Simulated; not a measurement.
# I2CH2, PBE: a self-consistent calculation at fixed positions

Program: an electronic-structure code (development build), plane waves with its own PAW datasets. The cell matches entry 2100678 of the Crystallography Open Database, at 1.000 times its volume per atom.

## Input

Lengths are in Å, energies in eV and positions fractional. Keys for the starting density, mixing and convergence are left out.

```yaml
crystal:
  lattice:
    - [-3.706023, 0.0, 2.397438]
    - [3.706023, 0.0, 2.397438]
    - [0.0, 6.569427, 2.397438]
  atoms:
    - { symbol: I, position: [0.10695, 0.10695, 0.27046] }
    - { symbol: I, position: [0.37741, 0.37741, 0.72954] }
    - { symbol: C, position: [0.99674, 0.99674, 0.0] }
    - { symbol: H, position: [0.76458, 0.98842, 0.0] }
    - { symbol: H, position: [0.98842, 0.76458, 0.0] }
kpoints:
  mp_grid: { grid: [5, 5, 3], shift: [0.5, 0.5, 0.5] }
magnetization:
  spin_polarized: false
scf:
  occupations: { method: cold, width: 0.0578 }
  lower_state_search: "off"
hamiltonian:
  pseudopotentials: { kind: paw }
  xc: pbe
basis:
  ecutwfc: 420
```

## Result

- Free energy: -15307.8093 eV per cell, -3061.5619 eV per atom (its zero depends on the PAW datasets)
- Energy extrapolated to zero smearing: -15307.8093 eV per cell
- Valence electrons: 40
- k-points at the start of the run: 24
- Spin: not polarised

Electrons near each atom are the smooth valence density's integral over a sphere (radii in Å: I 1.40, C 1.06, H 0.66). The spheres may overlap, only waves up to 11 Å⁻¹ are summed, and the values aren't ionic charges.

| Atom | Electrons |
|---|---|
| I 1 | 15.12 |
| I 2 | 15.12 |
| C 3 | 4.35 |
| H 4 | 0.98 |
| H 5 | 0.98 |

Long-wave Fourier components of the smooth valence density, as its integral over the cell times exp(-iG·r), in electrons:

| h k l | d, Å | Re | Im |
|---|---|---|---|
| 0 0 1 | 6.569 | 1.44 | 0.00 |
| 0 1 0 | 3.849 | 4.41 | -15.1 |
| 0 1 1 | 3.849 | 4.41 | -15.1 |
| 1 0 0 | 3.849 | 4.41 | -15.1 |
| 1 0 1 | 3.849 | 4.41 | -15.1 |
| 1 -1 0 | 3.706 | 26.5 | 0.00 |
| 0 0 2 | 3.285 | -17.3 | 0.00 |
| 1 -1 1 | 3.228 | 0.12 | 0.00 |
| 1 -1 -1 | 3.228 | 0.12 | 0.00 |
| 0 1 2 | 2.964 | 2.12 | 17.3 |
| 0 1 -1 | 2.964 | 2.12 | 17.3 |
| 1 0 2 | 2.964 | 2.12 | 17.3 |
| 1 0 -1 | 2.964 | 2.12 | 17.3 |
| 1 -1 2 | 2.458 | -14.0 | 0.00 |

This state isn't known to be the ground state.
